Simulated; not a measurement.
# CuN4, a composed functional: a self-consistent calculation at fixed positions

Program: an electronic-structure code (development build), plane waves with its own PAW datasets. The system is an isolated atom, molecule or cluster in a periodic box.

## Input

Lengths are in Å, energies in eV and positions fractional. Keys for the starting density, mixing and convergence are left out.

```yaml
crystal:
  lattice:
    - [14.086046, 0.0, 0.0]
    - [0.0, 14.086046, 0.0]
    - [0.0, 0.0, 14.086046]
  atoms:
    - { symbol: Cu, position: [0.5, 0.5, 0.5] }
    - { symbol: "N", position: [0.578881629, 0.421118371, 0.421118371] }
    - { symbol: "N", position: [0.421118371, 0.421118371, 0.578881629] }
    - { symbol: "N", position: [0.421118371, 0.578881629, 0.421118371] }
    - { symbol: "N", position: [0.578881629, 0.578881629, 0.578881629] }
kpoints:
  mp_grid: { grid: [1, 1, 1], shift: [0.0, 0.0, 0.0] }
magnetization:
  spin_polarized: false
scf:
  occupations: { method: gaussian, width: 0.0257 }
  lower_state_search: "off"
hamiltonian:
  pseudopotentials: { kind: paw }
  xc: { exchange: r2scan, correlation: pbesol }
basis:
  ecutwfc: 500
```

## Result

- Free energy: -8154.0167 eV per cell, -1630.8033 eV per atom (its zero depends on the PAW datasets)
- Energy extrapolated to zero smearing: -8154.0031 eV per cell
- Valence electrons: 39
- k-points at the start of the run: 1
- Spin: not polarised

Electrons near each atom are the smooth valence density's integral over a sphere (radii in Å: Cu 1.40, N 1.02). The spheres may overlap, only waves up to 11 Å⁻¹ are summed, and the values aren't ionic charges.

| Atom | Electrons |
|---|---|
| Cu 1 | 19.13 |
| N 2 | 4.19 |
| N 3 | 4.19 |
| N 4 | 4.19 |
| N 5 | 4.19 |

Long-wave Fourier components of the smooth valence density, as its integral over the cell times exp(-iG·r), in electrons:

| h k l | d, Å | Re | Im |
|---|---|---|---|
| 0 0 1 | 14.086 | -35.9 | 0.00 |
| 0 1 0 | 14.086 | -35.9 | 0.00 |
| 1 0 0 | 14.086 | -35.9 | 0.00 |
| 0 1 1 | 9.960 | 33.2 | 0.00 |
| 0 1 -1 | 9.960 | 33.2 | 0.00 |
| 1 0 1 | 9.960 | 33.2 | 0.00 |
| 1 0 -1 | 9.960 | 33.2 | 0.00 |
| 1 1 0 | 9.960 | 33.2 | 0.00 |
| 1 -1 0 | 9.960 | 33.2 | 0.00 |
| 1 1 1 | 8.133 | -30.8 | -2.03 |
| 1 1 -1 | 8.133 | -30.8 | 2.03 |
| 1 -1 1 | 8.133 | -30.8 | 2.03 |
| 1 -1 -1 | 8.133 | -30.8 | -2.03 |
| 0 0 2 | 7.043 | 27.8 | 0.00 |

This state isn't known to be the ground state.
